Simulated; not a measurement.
# S, a composed functional: a self-consistent calculation at fixed positions

Program: an electronic-structure code (development build), plane waves with its own PAW datasets. The system is an isolated atom, molecule or cluster in a periodic box.

## Input

Lengths are in Å, energies in eV and positions fractional. Keys for the starting density, mixing and convergence are left out.

```yaml
crystal:
  lattice:
    - [11.115324, 0.0, 0.0]
    - [0.0, 10.770401, 0.0]
    - [0.0, 0.0, 8.806689]
  atoms:
    - { symbol: S, position: [0.386947, 0.826718, 0.641958] }
kpoints:
  mp_grid: { grid: [1, 1, 1], shift: [0.0, 0.0, 0.0] }
magnetization:
  spin_polarized: false
scf:
  occupations: { method: methfessel_paxton, width: 0.0566 }
  lower_state_search: "off"
hamiltonian:
  pseudopotentials: { kind: paw }
  xc:
    exchange: { pbe: { weight: 1.0, kappa: 1.292, mu: 0.1172 } }
    correlation: pbesol
basis:
  ecutwfc: 420
```

## Result

- Free energy: -880.1976 eV per cell, -880.1976 eV per atom (its zero depends on the PAW datasets)
- Energy extrapolated to zero smearing: -880.1870 eV per cell
- Valence electrons: 6
- k-points at the start of the run: 1
- Spin: not polarised

Electrons near each atom are the smooth valence density's integral over a sphere (radii in Å: S 1.32). The spheres may overlap, only waves up to 11 Å⁻¹ are summed, and the values aren't ionic charges.

| Atom | Electrons |
|---|---|
| S 1 | 4.69 |

Long-wave Fourier components of the smooth valence density, as its integral over the cell times exp(-iG·r), in electrons:

| h k l | d, Å | Re | Im |
|---|---|---|---|
| 1 0 0 | 11.115 | -4.25 | -3.66 |
| 0 1 0 | 10.770 | 2.59 | 4.95 |
| 0 0 1 | 8.807 | -3.38 | 4.20 |
| 1 1 0 | 7.735 | 1.18 | -5.09 |
| 1 -1 0 | 7.735 | -4.85 | 1.93 |
| 1 0 1 | 6.903 | 4.96 | -0.91 |
| 1 0 -1 | 6.903 | -0.16 | 5.04 |
| 0 1 1 | 6.818 | -4.93 | -0.98 |
| 0 1 -1 | 6.818 | 2.00 | -4.61 |
| 1 1 1 | 5.812 | 2.90 | 3.70 |
| 1 1 -1 | 5.812 | -4.23 | 2.05 |
| 1 -1 1 | 5.812 | 1.39 | -4.49 |
| 1 -1 -1 | 5.812 | 4.10 | 2.31 |
| 2 0 0 | 5.558 | 0.69 | 4.55 |

This state isn't known to be the ground state.
